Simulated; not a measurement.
# Pb2Ca2Bi2, PBE: a self-consistent calculation at fixed positions

Program: an electronic-structure code (development build), plane waves with its own PAW datasets. The cell is a known structure type with other elements put in, then strained and with its atoms displaced. It was generated, and needn't be a real material.

## Input

Lengths are in Å, energies in eV and positions fractional. Keys for the starting density, mixing and convergence are left out.

```yaml
crystal:
  lattice:
    - [4.959953, -0.030197, 0.079589]
    - [-2.506128, 4.216289, -0.14609]
    - [0.11944, -0.184197, 7.343405]
  atoms:
    - { symbol: Pb, position: [0.343872, 0.669644, 0.242362] }
    - { symbol: Pb, position: [0.657547, 0.340014, 0.740413] }
    - { symbol: Ca, position: [0.002006, 0.992747, 0.993845] }
    - { symbol: Ca, position: [0.996601, 0.979982, 0.498321] }
    - { symbol: Bi, position: [0.31223, 0.657575, 0.75368] }
    - { symbol: Bi, position: [0.688717, 0.351409, 0.244902] }
kpoints:
  mp_grid: { grid: [4, 4, 3], shift: [0.5, 0.0, 0.5] }
magnetization:
  spin_polarized: false
scf:
  occupations: { method: fermi_dirac }
  lower_state_search: "off"
hamiltonian:
  pseudopotentials: { kind: paw }
  xc: pbe
basis:
  ecutwfc: 420
```

## Result

- Free energy: -52239.0648 eV per cell, -8706.5108 eV per atom (its zero depends on the PAW datasets)
- Energy extrapolated to zero smearing: -52238.9920 eV per cell
- Valence electrons: 78
- k-points at the start of the run: 24
- Spin: not polarised

Electrons near each atom are the smooth valence density's integral over a sphere (radii in Å: Pb 1.40, Ca 1.40, Bi 1.40). The spheres may overlap, only waves up to 11 Å⁻¹ are summed, and the values aren't ionic charges.

| Atom | Electrons |
|---|---|
| Pb 1 | 12.28 |
| Pb 2 | 12.29 |
| Ca 3 | 8.54 |
| Ca 4 | 8.53 |
| Bi 5 | 13.08 |
| Bi 6 | 13.08 |

Long-wave Fourier components of the smooth valence density, as its integral over the cell times exp(-iG·r), in electrons:

| h k l | d, Å | Re | Im |
|---|---|---|---|
| 0 0 1 | 7.334 | 0.57 | 0.25 |
| 1 -1 0 | 4.290 | -6.11 | -1.70 |
| 1 0 0 | 4.248 | -4.85 | 0.14 |
| 0 1 0 | 4.197 | -8.13 | 1.88 |
| 1 -1 1 | 3.792 | -0.10 | 1.33 |
| 0 1 -1 | 3.724 | 0.04 | 0.08 |
| 1 0 1 | 3.679 | 2.59 | -0.75 |
| 1 0 -1 | 3.673 | -2.86 | -1.15 |
| 0 0 2 | 3.667 | -23.9 | -1.47 |
| 1 -1 -1 | 3.620 | -0.38 | 0.89 |
| 0 1 1 | 3.567 | -0.37 | 0.40 |
| 1 -1 2 | 2.863 | 24.1 | 0.71 |
| 0 1 -2 | 2.833 | 26.9 | -0.96 |
| 1 0 2 | 2.779 | 24.3 | 1.40 |

This state isn't known to be the ground state.
